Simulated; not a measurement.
# K2NaAlF6, PBE: a self-consistent calculation at fixed positions

Program: an electronic-structure code (development build), plane waves with its own PAW datasets. The cell is disordered. It was generated, and needn't be a real material.

## Input

Lengths are in Å, energies in eV and positions fractional. Keys for the starting density, mixing and convergence are left out.

```yaml
crystal:
  lattice:
    - [5.593377, -0.067706, -0.723332]
    - [-0.355321, 4.450206, 0.066488]
    - [0.034182, 0.921066, 5.543875]
  atoms:
    - { symbol: K, position: [0.629862, 0.655755, 0.111249] }
    - { symbol: K, position: [0.288121, 0.043856, 0.374627] }
    - { symbol: Na, position: [0.099489, 0.690794, 0.861358] }
    - { symbol: Al, position: [0.801311, 0.98305, 0.50824] }
    - { symbol: F, position: [0.160418, 0.285359, 0.695284] }
    - { symbol: F, position: [0.333235, 0.274742, 0.941258] }
    - { symbol: F, position: [0.891647, 0.556462, 0.512266] }
    - { symbol: F, position: [0.643665, 0.355755, 0.534777] }
    - { symbol: F, position: [0.941728, 0.297322, 0.144708] }
    - { symbol: F, position: [0.432174, 0.613202, 0.693086] }
kpoints:
  mp_grid: { grid: [3, 4, 4], shift: [0.5, 0.0, 0.0] }
magnetization:
  spin_polarized: false
scf:
  occupations: { method: fermi_dirac, width: 0.0386 }
  lower_state_search: "off"
hamiltonian:
  pseudopotentials: { kind: paw }
  xc: pbe
basis:
  ecutwfc: 420
```

## Result

- Free energy: -9943.5707 eV per cell, -994.3571 eV per atom (its zero depends on the PAW datasets)
- Energy extrapolated to zero smearing: -9943.5693 eV per cell
- Valence electrons: 72
- k-points at the start of the run: 26
- Spin: not polarised

Electrons near each atom are the smooth valence density's integral over a sphere (radii in Å: K 1.40, Na 1.40, Al 1.40, F 0.96). The spheres may overlap, only waves up to 11 Å⁻¹ are summed, and the values aren't ionic charges.

| Atom | Electrons |
|---|---|
| K 1 | 7.96 |
| K 2 | 8.01 |
| Na 3 | 8.44 |
| Al 4 | 1.98 |
| F 5 | 6.67 |
| F 6 | 6.71 |
| F 7 | 6.77 |
| F 8 | 6.77 |
| F 9 | 6.67 |
| F 10 | 6.69 |

Long-wave Fourier components of the smooth valence density, as the integral over the cell of the density times exp(-iG·r), in electrons:

| h k l | d, Å | Re | Im |
|---|---|---|---|
| 1 0 0 | 5.583 | 1.60 | -7.21 |
| 0 0 1 | 5.498 | -3.49 | 7.87 |
| 0 1 0 | 4.382 | -17.7 | -6.36 |
| 1 0 -1 | 4.148 | -9.79 | -5.37 |
| 0 1 1 | 3.748 | -2.94 | -6.54 |
| 1 0 1 | 3.721 | 13.1 | -5.44 |
| 1 -1 0 | 3.576 | 4.35 | -6.73 |
| 1 1 0 | 3.332 | -5.67 | -10.5 |
| 1 -1 -1 | 3.328 | 8.19 | 7.60 |
| 0 1 -1 | 3.176 | 3.68 | 11.5 |
| 1 1 1 | 2.933 | -15.4 | 8.55 |
| 2 0 0 | 2.792 | 0.03 | -1.18 |
| 1 1 -1 | 2.772 | 10.7 | 2.68 |
| 1 -1 1 | 2.749 | 1.43 | 10.7 |

This state isn't known to be the ground state.
